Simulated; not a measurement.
# PrNi2P2, PBE: a self-consistent calculation at fixed positions

Program: an electronic-structure code (development build), plane waves with its own PAW datasets. The cell is a known structure type with other elements put in, at an estimated volume. It was generated, and needn't be a real material.

## Input

Lengths are in Å, energies in eV and positions fractional. Keys for the starting density, mixing and convergence are left out.

```yaml
crystal:
  lattice:
    - [0.0, 3.93120446, 0.0]
    - [3.93120446, 0.0, 0.0]
    - [1.96560223, 1.96560223, -4.76946065]
  atoms:
    - { symbol: Pr, position: [0.0, 0.0, 0.0], spin: 2, spin_axis: [1.0, 0.0, 0.0] }
    - { symbol: Ni, position: [0.75, 0.25, 0.5], spin: 2, spin_axis: [-0.5, 0.86602, 0.0] }
    - { symbol: Ni, position: [0.25, 0.75, 0.5], spin: 2, spin_axis: [-0.49999, -0.86603, 0.0] }
    - { symbol: P, position: [0.376, 0.376, 0.248] }
    - { symbol: P, position: [0.624, 0.624, 0.752] }
kpoints:
  mp_grid: { grid: [5, 5, 4], shift: [0.0, 0.0, 0.5] }
magnetization:
  noncollinear: true
  spin_orbit: false
scf:
  occupations: { method: fermi_dirac }
hamiltonian:
  pseudopotentials: { kind: paw }
  xc: pbe
basis:
  ecutwfc: 420
```

## Result

- Free energy: -20130.4941 eV per cell, -4026.0988 eV per atom (its zero depends on the PAW datasets)
- Energy extrapolated to zero smearing: -20130.3789 eV per cell
- Valence electrons: 59
- k-points at the start of the run: 30
- Spin: spinor wavefunctions
- Total spin moment of the cell: about (2.0, 0.0, 0.0) μB

Electrons near each atom are the smooth valence density's integral over a sphere (radii in Å: Pr 1.40, Ni 1.38, P 1.39). The spheres may overlap, only waves up to 11 Å⁻¹ are summed, and the values aren't ionic charges. The spin moments are the program's own, under a smooth weight round each atom that overlaps its neighbours', so an atom can show some of a neighbour's spin and they needn't add up to the total.

| Atom | Electrons | Spin moment (x, y, z), μB |
|---|---|---|
| Pr 1 | 10.56 | 1.78, -0.03, 0.00 |
| Ni 2 | 18.06 | -0.02, 0.00, 0.00 |
| Ni 3 | 18.06 | -0.02, 0.00, 0.00 |
| P 4 | 4.94 | 0.00, 0.00, 0.00 |
| P 5 | 4.94 | 0.00, 0.00, 0.00 |

Long-wave Fourier components of the smooth valence density, as its integral over the cell times exp(-iG·r), in electrons:

| h k l | d, Å | Re | Im |
|---|---|---|---|
| 0 0 1 | 4.769 | -22.8 | 0.00 |
| 0 1 0 | 3.635 | 3.60 | 0.00 |
| 0 1 1 | 3.635 | 3.60 | 0.00 |
| 1 0 0 | 3.635 | 3.60 | 0.00 |
| 1 0 1 | 3.635 | 3.60 | 0.00 |
| 1 1 1 | 2.780 | -18.4 | 0.00 |
| 1 -1 0 | 2.780 | -18.4 | 0.00 |
| 0 1 2 | 2.472 | 5.48 | 0.00 |
| 0 1 -1 | 2.472 | 5.48 | 0.00 |
| 1 0 2 | 2.472 | 5.48 | 0.00 |
| 1 0 -1 | 2.472 | 5.48 | 0.00 |
| 1 1 0 | 2.402 | 27.8 | 0.00 |
| 1 1 2 | 2.402 | 27.8 | 0.00 |
| 1 -1 1 | 2.402 | 27.8 | 0.00 |

This state isn't known to be the ground state. An open f shell has many self-consistent states, and a run often ends in a higher one.
